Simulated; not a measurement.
# LiMg3, PBE: a self-consistent calculation at fixed positions

Program: an electronic-structure code (development build), plane waves with its own PAW datasets. The cell is a known structure type with other elements put in, then strained and with its atoms displaced. It was generated, and needn't be a real material.

## Input

Lengths are in Å, energies in eV and positions fractional. Keys for the starting density, mixing and convergence are left out.

```yaml
crystal:
  lattice:
    - [0.018414, 4.351047, -0.02995]
    - [4.39123, 0.018414, 0.038377]
    - [2.16764, 2.213748, -4.212342]
  atoms:
    - { symbol: Li, position: [0.980872, 0.979934, 0.032524] }
    - { symbol: Mg, position: [0.482737, 0.468683, 0.002752] }
    - { symbol: Mg, position: [0.204556, 0.750559, 0.522755] }
    - { symbol: Mg, position: [0.741422, 0.291865, 0.526506] }
kpoints:
  mp_grid: { grid: [5, 5, 4], shift: [0.5, 0.0, 0.0] }
magnetization:
  spin_polarized: false
scf:
  occupations: { method: fermi_dirac }
  lower_state_search: "off"
hamiltonian:
  pseudopotentials: { kind: paw }
  xc: pbe
basis:
  ecutwfc: 420
```

## Result

- Free energy: -5975.8758 eV per cell, -1493.9689 eV per atom (its zero depends on the PAW datasets)
- Energy extrapolated to zero smearing: -5975.8526 eV per cell
- Valence electrons: 33
- k-points at the start of the run: 51
- Spin: not polarised

Electrons near each atom are the smooth valence density's integral over a sphere (radii in Å: Li 1.40, Mg 1.40). The spheres may overlap, only waves up to 11 Å⁻¹ are summed, and the values aren't ionic charges.

| Atom | Electrons |
|---|---|
| Li 1 | 2.68 |
| Mg 2 | 8.96 |
| Mg 3 | 8.95 |
| Mg 4 | 8.96 |

Long-wave Fourier components of the smooth valence density, as its integral over the cell times exp(-iG·r), in electrons:

| h k l | d, Å | Re | Im |
|---|---|---|---|
| 0 0 1 | 4.216 | -5.73 | 1.92 |
| 0 1 0 | 3.923 | -7.67 | -1.01 |
| 1 0 1 | 3.888 | -7.75 | -0.94 |
| 0 1 1 | 3.866 | -3.46 | -2.23 |
| 1 0 0 | 3.845 | -3.88 | -0.28 |
| 1 1 1 | 3.104 | -5.02 | 3.77 |
| 1 -1 0 | 3.077 | -4.65 | -4.92 |
| 1 -1 1 | 2.512 | 20.9 | 0.89 |
| 1 1 0 | 2.502 | 20.3 | 2.80 |
| 1 1 2 | 2.496 | 19.8 | -1.89 |
| 1 -1 -1 | 2.460 | 19.5 | 5.54 |
| 0 1 -1 | 2.386 | -3.14 | -0.77 |
| 1 0 2 | 2.376 | -3.00 | -1.17 |
| 0 1 2 | 2.348 | -6.35 | -0.62 |

This state isn't known to be the ground state.
